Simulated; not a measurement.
# I4Hf2, PBE: a self-consistent calculation at fixed positions

Program: an electronic-structure code (development build), plane waves with its own PAW datasets. The cell is a known structure type with other elements put in, then strained and with its atoms displaced. It was generated, and needn't be a real material.

## Input

Lengths are in Å, energies in eV and positions fractional. Keys for the starting density, mixing and convergence are left out.

```yaml
crystal:
  lattice:
    - [4.864019, 0.097499, 0.074728]
    - [2.239354, -9.514576, -0.027834]
    - [-0.074162, -0.032746, -4.80103]
  atoms:
    - { symbol: I, position: [0.735522, 0.524136, 0.6901] }
    - { symbol: I, position: [0.204714, 0.512883, 0.281301] }
    - { symbol: Hf, position: [0.104242, 0.801462, 0.730575] }
    - { symbol: Hf, position: [0.87171, 0.223321, 0.262475] }
    - { symbol: I, position: [0.429518, 0.135845, 0.756989] }
    - { symbol: I, position: [0.528882, 0.870011, 0.205769] }
kpoints:
  mp_grid: { grid: [4, 2, 4], shift: [0.0, 0.5, 0.5] }
magnetization:
  spin_polarized: false
scf:
  occupations: { method: fermi_dirac }
  lower_state_search: "off"
hamiltonian:
  pseudopotentials: { kind: paw }
  xc: pbe
basis:
  ecutwfc: 420
```

## Result

- Free energy: -61489.4015 eV per cell, -10248.2336 eV per atom (its zero depends on the PAW datasets)
- Energy extrapolated to zero smearing: -61489.2345 eV per cell
- Valence electrons: 120
- k-points at the start of the run: 16
- Spin: not polarised

Electrons near each atom are the smooth valence density's integral over a sphere (radii in Å: I 1.40, Hf 1.40). The spheres may overlap, only waves up to 11 Å⁻¹ are summed, and the values aren't ionic charges.

| Atom | Electrons |
|---|---|
| I 1 | 15.04 |
| I 2 | 15.04 |
| Hf 3 | 23.46 |
| Hf 4 | 23.45 |
| I 5 | 14.99 |
| I 6 | 15.01 |

Long-wave Fourier components of the smooth valence density, as its integral over the cell times exp(-iG·r), in electrons:

| h k l | d, Å | Re | Im |
|---|---|---|---|
| 0 1 0 | 9.557 | 1.60 | 2.39 |
| 0 0 1 | 4.799 | -7.61 | -0.27 |
| 0 2 0 | 4.779 | -13.7 | -0.29 |
| 1 0 0 | 4.755 | 8.91 | -0.47 |
| 1 1 0 | 4.665 | 8.74 | -2.94 |
| 0 1 1 | 4.311 | -12.9 | 4.26 |
| 0 1 -1 | 4.267 | 30.5 | -3.31 |
| 1 -1 0 | 3.940 | -29.6 | -4.75 |
| 1 2 0 | 3.792 | -14.2 | 0.42 |
| 1 0 -1 | 3.435 | -17.0 | 0.42 |
| 0 2 1 | 3.408 | 2.78 | 4.27 |
| 1 1 -1 | 3.390 | 5.09 | -0.09 |
| 0 2 -1 | 3.365 | -8.94 | 2.25 |
| 1 0 1 | 3.324 | 3.93 | -3.00 |

This state isn't known to be the ground state.
